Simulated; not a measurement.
# Ti4Bi4Zn2, r2SCAN: a self-consistent calculation at fixed positions

Program: an electronic-structure code (development build), plane waves with its own PAW datasets. The cell is a known structure type with other elements put in, at an estimated volume. It was generated, and needn't be a real material.

## Input

Lengths are in Å, energies in eV and positions fractional. Keys for the starting density, mixing and convergence are left out.

```yaml
crystal:
  lattice:
    - [0.0, 0.0, 6.347739]
    - [6.413553, -3.259383, 3.173869]
    - [6.413553, 3.259383, -3.173869]
  atoms:
    - { symbol: Ti, position: [0.29327, 0.07086, 0.6574] }
    - { symbol: Ti, position: [0.70673, 0.92914, 0.3426] }
    - { symbol: Ti, position: [0.20673, 0.6574, 0.07086] }
    - { symbol: Ti, position: [0.79327, 0.3426, 0.92914] }
    - { symbol: Bi, position: [0.28871, 0.82502, 0.40244] }
    - { symbol: Bi, position: [0.71129, 0.17498, 0.59756] }
    - { symbol: Bi, position: [0.21129, 0.40244, 0.82502] }
    - { symbol: Bi, position: [0.78871, 0.59756, 0.17498] }
    - { symbol: Zn, position: [0.25, 0.5, 0.5] }
    - { symbol: Zn, position: [0.75, 0.5, 0.5] }
kpoints:
  mp_grid: { grid: [4, 3, 3], shift: [0.5, 0.0, 0.0] }
magnetization:
  spin_polarized: false
scf:
  occupations: { method: fermi_dirac, width: 0.0256 }
  lower_state_search: "off"
hamiltonian:
  pseudopotentials: { kind: paw }
  xc: r2scan
basis:
  ecutwfc: 500
```

## Result

- Free energy: -66306.9524 eV per cell, -6630.6952 eV per atom (its zero depends on the PAW datasets)
- Energy extrapolated to zero smearing: -66306.9353 eV per cell
- Valence electrons: 132
- k-points at the start of the run: 12
- Spin: not polarised

Electrons near each atom are the smooth valence density's integral over a sphere (radii in Å: Ti 1.40, Bi 1.40, Zn 1.40). The spheres may overlap, only waves up to 11 Å⁻¹ are summed, and the values aren't ionic charges.

| Atom | Electrons |
|---|---|
| Ti 1 | 10.40 |
| Ti 2 | 10.40 |
| Ti 3 | 10.40 |
| Ti 4 | 10.40 |
| Bi 5 | 13.03 |
| Bi 6 | 13.03 |
| Bi 7 | 13.03 |
| Bi 8 | 13.03 |
| Zn 9 | 11.70 |
| Zn 10 | 11.70 |

Long-wave Fourier components of the smooth valence density, as its integral over the cell times exp(-iG·r), in electrons:

| h k l | d, Å | Re | Im |
|---|---|---|---|
| 0 1 1 | 6.414 | 23.4 | 0.00 |
| 0 0 1 | 5.811 | -23.3 | 0.00 |
| 0 1 0 | 5.811 | -23.3 | 0.00 |
| 1 2 0 | 3.710 | 5.32 | 0.00 |
| 1 0 -2 | 3.710 | -5.32 | 0.00 |
| 1 1 1 | 3.710 | -5.31 | 0.00 |
| 1 -1 -1 | 3.710 | 5.31 | 0.00 |
| 0 1 2 | 3.575 | -20.8 | 0.00 |
| 0 2 1 | 3.575 | -20.8 | 0.00 |
| 0 1 -1 | 3.259 | -38.9 | 0.00 |
| 0 2 2 | 3.207 | -44.2 | 0.00 |
| 2 1 -1 | 3.174 | 46.0 | 0.00 |
| 0 0 2 | 2.906 | 15.9 | 0.00 |
| 0 2 0 | 2.906 | 15.9 | 0.00 |

This state isn't known to be the ground state.
